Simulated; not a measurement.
# B2Ru3Se, PBE: a self-consistent calculation at fixed positions

Program: an electronic-structure code (development build), plane waves with its own PAW datasets. The cell is a known structure type with other elements put in, then strained and with its atoms displaced. It was generated, and needn't be a real material.

## Input

Lengths are in Å, energies in eV and positions fractional. Keys for the starting density, mixing and convergence are left out.

```yaml
crystal:
  lattice:
    - [2.72293, 4.703573, 0.015618]
    - [-2.724828, 4.704668, -0.006342]
    - [0.011777, 0.002872, 2.932074]
  atoms:
    - { symbol: B, position: [0.337738, 0.335149, 0.999182] }
    - { symbol: B, position: [0.664076, 0.673209, 0.006054] }
    - { symbol: Ru, position: [0.499328, 0.516406, 0.494807] }
    - { symbol: Ru, position: [0.491715, 0.00509, 0.496132] }
    - { symbol: Ru, position: [0.01998, 0.498119, 0.472073] }
    - { symbol: Se, position: [0.984711, 0.000472, 0.974838] }
kpoints:
  mp_grid: { grid: [4, 4, 6], shift: [0.5, 0.5, 0.5] }
magnetization:
  spin_polarized: false
scf:
  occupations: { method: fermi_dirac }
  lower_state_search: "off"
hamiltonian:
  pseudopotentials: { kind: paw }
  xc: pbe
basis:
  ecutwfc: 420
```

## Result

- Free energy: -23414.8219 eV per cell, -3902.4703 eV per atom (its zero depends on the PAW datasets)
- Energy extrapolated to zero smearing: -23414.7198 eV per cell
- Valence electrons: 70
- k-points at the start of the run: 48
- Spin: not polarised

Electrons near each atom are the smooth valence density's integral over a sphere (radii in Å: B 1.15, Ru 1.40, Se 1.40). The spheres may overlap, only waves up to 11 Å⁻¹ are summed, and the values aren't ionic charges.

| Atom | Electrons |
|---|---|
| B 1 | 3.36 |
| B 2 | 3.28 |
| Ru 3 | 15.57 |
| Ru 4 | 15.57 |
| Ru 5 | 15.55 |
| Se 6 | 14.67 |

Long-wave Fourier components of the smooth valence density, as its integral over the cell times exp(-iG·r), in electrons:

| h k l | d, Å | Re | Im |
|---|---|---|---|
| 0 1 0 | 4.715 | -1.59 | 0.77 |
| 1 0 0 | 4.713 | -1.94 | -1.06 |
| 1 1 0 | 4.704 | -1.71 | 1.23 |
| 0 0 1 | 2.932 | -15.0 | -0.59 |
| 1 -1 0 | 2.724 | 3.65 | 2.49 |
| 1 2 0 | 2.718 | 3.72 | 1.77 |
| 2 1 0 | 2.717 | 3.73 | 5.40 |
| 1 0 1 | 2.499 | 16.1 | 2.89 |
| 0 1 -1 | 2.497 | 16.1 | -3.45 |
| 1 1 1 | 2.490 | 16.0 | 3.77 |
| 1 1 -1 | 2.486 | 16.1 | -1.87 |
| 0 1 1 | 2.483 | 16.1 | 2.48 |
| 1 0 -1 | 2.481 | 16.5 | 1.73 |
| 0 2 0 | 2.358 | 30.1 | -1.80 |

This state isn't known to be the ground state.
